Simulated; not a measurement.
# Rb2TeCl6, PBE: a self-consistent calculation at fixed positions

Program: an electronic-structure code (development build), plane waves with its own PAW datasets. The cell is disordered. It was generated, and needn't be a real material.

## Input

Lengths are in Å, energies in eV and positions fractional. Keys for the starting density, mixing and convergence are left out.

```yaml
crystal:
  lattice:
    - [6.476887, 0.505328, -1.187398]
    - [0.335569, 5.915977, -0.934426]
    - [1.13589, -0.32231, 6.938341]
  atoms:
    - { symbol: Rb, position: [0.305965, 0.332137, 0.115539] }
    - { symbol: Rb, position: [0.648965, 0.709629, 0.858295] }
    - { symbol: Te, position: [0.127468, 0.846071, 0.763784] }
    - { symbol: Cl, position: [0.039732, 0.29351, 0.696575] }
    - { symbol: Cl, position: [0.722992, 0.074834, 0.528993] }
    - { symbol: Cl, position: [0.822904, 0.218547, 0.022544] }
    - { symbol: Cl, position: [0.946243, 0.567277, 0.455804] }
    - { symbol: Cl, position: [0.955086, 0.863593, 0.233459] }
    - { symbol: Cl, position: [0.262348, 0.99336, 0.437491] }
kpoints:
  mp_grid: { grid: [3, 3, 3], shift: [0.5, 0.0, 0.0] }
magnetization:
  spin_polarized: false
scf:
  occupations: { method: fermi_dirac }
  lower_state_search: "off"
hamiltonian:
  pseudopotentials: { kind: paw }
  xc: pbe
basis:
  ecutwfc: 420
```

## Result

- Free energy: -19994.2684 eV per cell, -2221.5854 eV per atom (its zero depends on the PAW datasets)
- Energy extrapolated to zero smearing: -19994.1243 eV per cell
- Valence electrons: 76
- k-points at the start of the run: 14
- Spin: not polarised

Electrons near each atom are the smooth valence density's integral over a sphere (radii in Å: Rb 1.40, Te 1.40, Cl 1.28). The spheres may overlap, only waves up to 11 Å⁻¹ are summed, and the values aren't ionic charges.

| Atom | Electrons |
|---|---|
| Rb 1 | 7.44 |
| Rb 2 | 7.46 |
| Te 3 | 13.81 |
| Cl 4 | 6.11 |
| Cl 5 | 6.08 |
| Cl 6 | 6.14 |
| Cl 7 | 6.08 |
| Cl 8 | 6.05 |
| Cl 9 | 6.11 |

Long-wave Fourier components of the smooth valence density, as the integral over the cell of the density times exp(-iG·r), in electrons:

| h k l | d, Å | Re | Im |
|---|---|---|---|
| 0 0 1 | 6.910 | -1.55 | 10.8 |
| 1 0 0 | 6.521 | 21.5 | -3.12 |
| 0 1 0 | 5.817 | 11.7 | 4.67 |
| 0 1 -1 | 4.932 | 3.59 | -5.58 |
| 1 0 1 | 4.761 | -3.42 | 6.63 |
| 1 1 0 | 4.725 | 5.05 | 1.09 |
| 1 0 -1 | 4.724 | -7.27 | -3.78 |
| 1 1 -1 | 4.199 | -4.84 | -7.03 |
| 0 1 1 | 4.087 | -14.0 | 0.84 |
| 1 -1 0 | 4.037 | 1.41 | -7.26 |
| 1 -1 1 | 3.712 | 10.1 | 0.99 |
| 1 1 1 | 3.657 | 13.5 | 7.93 |
| 0 0 2 | 3.455 | -3.68 | 0.84 |
| 1 -1 -1 | 3.296 | 8.02 | 8.70 |

This state isn't known to be the ground state.
